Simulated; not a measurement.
# Ru4Sr4Sn4, r2SCAN: a self-consistent calculation at fixed positions

Program: an electronic-structure code (development build), plane waves with its own PAW datasets. The cell is a known structure type with other elements put in, then strained and with its atoms displaced. It was generated, and needn't be a real material.

## Input

Lengths are in Å, energies in eV and positions fractional. Keys for the starting density, mixing and convergence are left out.

```yaml
crystal:
  lattice:
    - [4.35318, -0.001427, 0.022905]
    - [-2.177826, 3.705091, -0.01099]
    - [0.093914, 0.002192, 17.795676]
  atoms:
    - { symbol: Ru, position: [0.341187, 0.67143, 0.155868] }
    - { symbol: Ru, position: [0.64016, 0.307764, 0.664806] }
    - { symbol: Ru, position: [0.345121, 0.654108, 0.337508] }
    - { symbol: Ru, position: [0.667059, 0.309027, 0.840196] }
    - { symbol: Sr, position: [0.031739, 0.016404, 0.00211] }
    - { symbol: Sr, position: [0.968548, 0.965707, 0.502243] }
    - { symbol: Sn, position: [0.322318, 0.677503, 0.618035] }
    - { symbol: Sn, position: [0.651363, 0.303933, 0.117258] }
    - { symbol: Sn, position: [0.330324, 0.664963, 0.888676] }
    - { symbol: Sn, position: [0.67972, 0.326701, 0.383881] }
    - { symbol: Sr, position: [0.990632, 0.016762, 0.249379] }
    - { symbol: Sr, position: [0.003905, 0.998769, 0.756017] }
kpoints:
  mp_grid: { grid: [5, 5, 1], shift: [0.0, 0.0, 0.5] }
magnetization:
  spin_polarized: false
scf:
  occupations: { method: fermi_dirac, width: 0.0584 }
  lower_state_search: "off"
hamiltonian:
  pseudopotentials: { kind: paw }
  xc: r2scan
basis:
  ecutwfc: 500
```

## Result

- Free energy: -61937.5373 eV per cell, -5161.4614 eV per atom (its zero depends on the PAW datasets)
- Energy extrapolated to zero smearing: -61937.4891 eV per cell
- Valence electrons: 160
- k-points at the start of the run: 13
- Spin: not polarised

Electrons near each atom are the smooth valence density's integral over a sphere (radii in Å: Ru 1.40, Sr 1.40, Sn 1.40). The spheres may overlap, only waves up to 11 Å⁻¹ are summed, and the values aren't ionic charges.

| Atom | Electrons |
|---|---|
| Ru 1 | 15.26 |
| Ru 2 | 15.21 |
| Ru 3 | 15.21 |
| Ru 4 | 15.22 |
| Sr 5 | 8.09 |
| Sr 6 | 8.07 |
| Sn 7 | 12.52 |
| Sn 8 | 12.58 |
| Sn 9 | 12.52 |
| Sn 10 | 12.50 |
| Sr 11 | 8.24 |
| Sr 12 | 8.25 |

Long-wave Fourier components of the smooth valence density, as its integral over the cell times exp(-iG·r), in electrons:

| h k l | d, Å | Re | Im |
|---|---|---|---|
| 0 0 1 | 17.795 | 1.70 | 0.07 |
| 0 0 2 | 8.898 | -20.1 | -0.14 |
| 0 0 3 | 5.932 | 0.43 | -1.09 |
| 0 0 4 | 4.449 | -46.4 | -0.03 |
| 1 -1 0 | 3.754 | -21.9 | 2.34 |
| 1 0 0 | 3.752 | -21.6 | -0.71 |
| 0 1 0 | 3.704 | -14.0 | -2.45 |
| 1 -1 1 | 3.680 | 12.9 | -1.80 |
| 1 0 1 | 3.678 | -9.98 | -2.39 |
| 1 -1 -1 | 3.667 | -14.5 | 2.78 |
| 1 0 -1 | 3.664 | 8.55 | -2.83 |
| 0 1 1 | 3.627 | 11.9 | 0.43 |
| 0 1 -1 | 3.626 | -10.1 | -3.91 |
| 0 0 5 | 3.559 | -3.37 | 1.68 |

This state isn't known to be the ground state.
